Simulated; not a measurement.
# AlP, r2SCAN: a self-consistent calculation at fixed positions

Program: an electronic-structure code (development build), plane waves with its own PAW datasets. The cell is a known structure type with other elements put in, at an estimated volume, with no exact symmetry. It was generated, and needn't be a real material.

## Input

Lengths are in Å, energies in eV and positions fractional. Keys for the starting density, mixing and convergence are left out.

```yaml
crystal:
  lattice:
    - [-0.00603026, 2.74104724, 2.73105157]
    - [2.73682385, -0.00104401, 2.72606532]
    - [2.73570527, 2.73494141, 7.457e-05]
  atoms:
    - { symbol: Al, position: [0.004025, 0.999388, 0.001981] }
    - { symbol: P, position: [0.288037, 0.221625, 0.238534] }
kpoints:
  mp_grid: { grid: [6, 6, 6], shift: [0.0, 0.0, 0.0] }
magnetization:
  spin_polarized: false
scf:
  occupations: { method: gaussian, width: 0.0958 }
  lower_state_search: "off"
hamiltonian:
  pseudopotentials: { kind: paw }
  xc: r2scan
basis:
  ecutwfc: 500
```

## Result

- Free energy: -1300.9754 eV per cell, -650.4877 eV per atom (its zero depends on the PAW datasets)
- Energy extrapolated to zero smearing: -1300.9754 eV per cell
- Valence electrons: 8
- k-points at the start of the run: 112
- Spin: not polarised

Electrons near each atom are the smooth valence density's integral over a sphere (radii in Å: Al 1.40, P 1.39). The spheres may overlap, only waves up to 11 Å⁻¹ are summed, and the values aren't ionic charges.

| Atom | Electrons |
|---|---|
| Al 1 | 2.31 |
| P 2 | 4.80 |

Long-wave Fourier components of the smooth valence density, as the integral over the cell of the density times exp(-iG·r), in electrons:

| h k l | d, Å | Re | Im |
|---|---|---|---|
| 1 0 0 | 3.165 | 0.08 | -2.08 |
| 0 1 0 | 3.158 | 0.95 | -2.05 |
| 1 1 1 | 3.156 | 0.55 | 2.08 |
| 0 0 1 | 3.156 | 0.73 | -2.09 |
| 0 1 1 | 2.739 | -1.12 | -0.37 |
| 1 0 1 | 2.739 | -1.14 | 0.23 |
| 1 1 0 | 2.728 | -1.15 | 0.08 |
| 1 -1 0 | 1.939 | 0.05 | -0.07 |
| 1 0 -1 | 1.935 | 0.04 | -0.05 |
| 2 1 1 | 1.935 | 0.02 | -0.03 |
| 1 1 2 | 1.934 | 0.07 | 0.02 |
| 1 2 1 | 1.931 | 0.08 | 0.04 |
| 0 1 -1 | 1.931 | 0.10 | 0.02 |
| 1 -1 -1 | 1.653 | -0.26 | -0.13 |

This state isn't known to be the ground state.
